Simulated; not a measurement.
# Co3As3Fe3, PBE: a self-consistent calculation at fixed positions

Program: an electronic-structure code (development build), plane waves with its own PAW datasets. The cell is a known structure type with other elements put in, then strained and with its atoms displaced. It was generated, and needn't be a real material.

## Input

Lengths are in Å, energies in eV and positions fractional. Keys for the starting density, mixing and convergence are left out.

```yaml
crystal:
  lattice:
    - [5.859486, -0.077324, 0.08729]
    - [-2.996707, 5.655468, -0.165069]
    - [0.049394, -0.079339, 3.329513]
  atoms:
    - { symbol: Co, position: [0.244771, 0.970934, 0.967094] }
    - { symbol: Co, position: [0.724439, 0.738252, 0.998104] }
    - { symbol: Co, position: [0.007389, 0.255067, 0.987648] }
    - { symbol: As, position: [0.339218, 0.65422, 0.010668] }
    - { symbol: As, position: [0.6734, 0.32957, 0.995774] }
    - { symbol: As, position: [0.026913, 0.014308, 0.463754] }
    - { symbol: Fe, position: [0.600068, 0.02438, 0.519747] }
    - { symbol: Fe, position: [0.412147, 0.411066, 0.513297] }
    - { symbol: Fe, position: [0.011665, 0.613268, 0.522122] }
kpoints:
  mp_grid: { grid: [4, 3, 5], shift: [0.0, 0.0, 0.5] }
magnetization:
  spin_polarized: false
scf:
  occupations: { method: fermi_dirac }
  lower_state_search: "off"
hamiltonian:
  pseudopotentials: { kind: paw }
  xc: pbe
basis:
  ecutwfc: 420
```

## Result

- Free energy: -43387.0991 eV per cell, -4820.7888 eV per atom (its zero depends on the PAW datasets)
- Energy extrapolated to zero smearing: -43386.8167 eV per cell
- Valence electrons: 144
- k-points at the start of the run: 31
- Spin: not polarised

Electrons near each atom are the smooth valence density's integral over a sphere (radii in Å: Co 1.39, As 1.40, Fe 1.40). The spheres may overlap, only waves up to 11 Å⁻¹ are summed, and the values aren't ionic charges.

| Atom | Electrons |
|---|---|
| Co 1 | 17.42 |
| Co 2 | 17.26 |
| Co 3 | 17.25 |
| As 4 | 14.85 |
| As 5 | 14.66 |
| As 6 | 14.93 |
| Fe 7 | 15.85 |
| Fe 8 | 15.97 |
| Fe 9 | 15.84 |

Long-wave Fourier components of the smooth valence density, as its integral over the cell times exp(-iG·r), in electrons:

| h k l | d, Å | Re | Im |
|---|---|---|---|
| 0 1 0 | 5.611 | 4.05 | 0.48 |
| 1 -1 0 | 5.244 | 3.92 | -0.44 |
| 1 0 0 | 5.141 | 3.78 | -2.68 |
| 0 0 1 | 3.326 | 14.3 | 5.30 |
| 1 -2 0 | 3.188 | -4.80 | -6.77 |
| 1 1 0 | 3.119 | 8.34 | -3.81 |
| 2 -1 0 | 2.928 | 0.19 | -1.03 |
| 0 1 -1 | 2.919 | -2.88 | 3.03 |
| 1 -1 1 | 2.870 | 2.00 | 0.75 |
| 0 1 1 | 2.806 | -1.49 | 2.78 |
| 0 2 0 | 2.805 | 4.85 | -3.64 |
| 1 0 1 | 2.799 | 0.20 | 0.35 |
| 1 0 -1 | 2.786 | -1.90 | 2.90 |
| 1 -1 -1 | 2.751 | -2.78 | 8.26 |

This state isn't known to be the ground state.
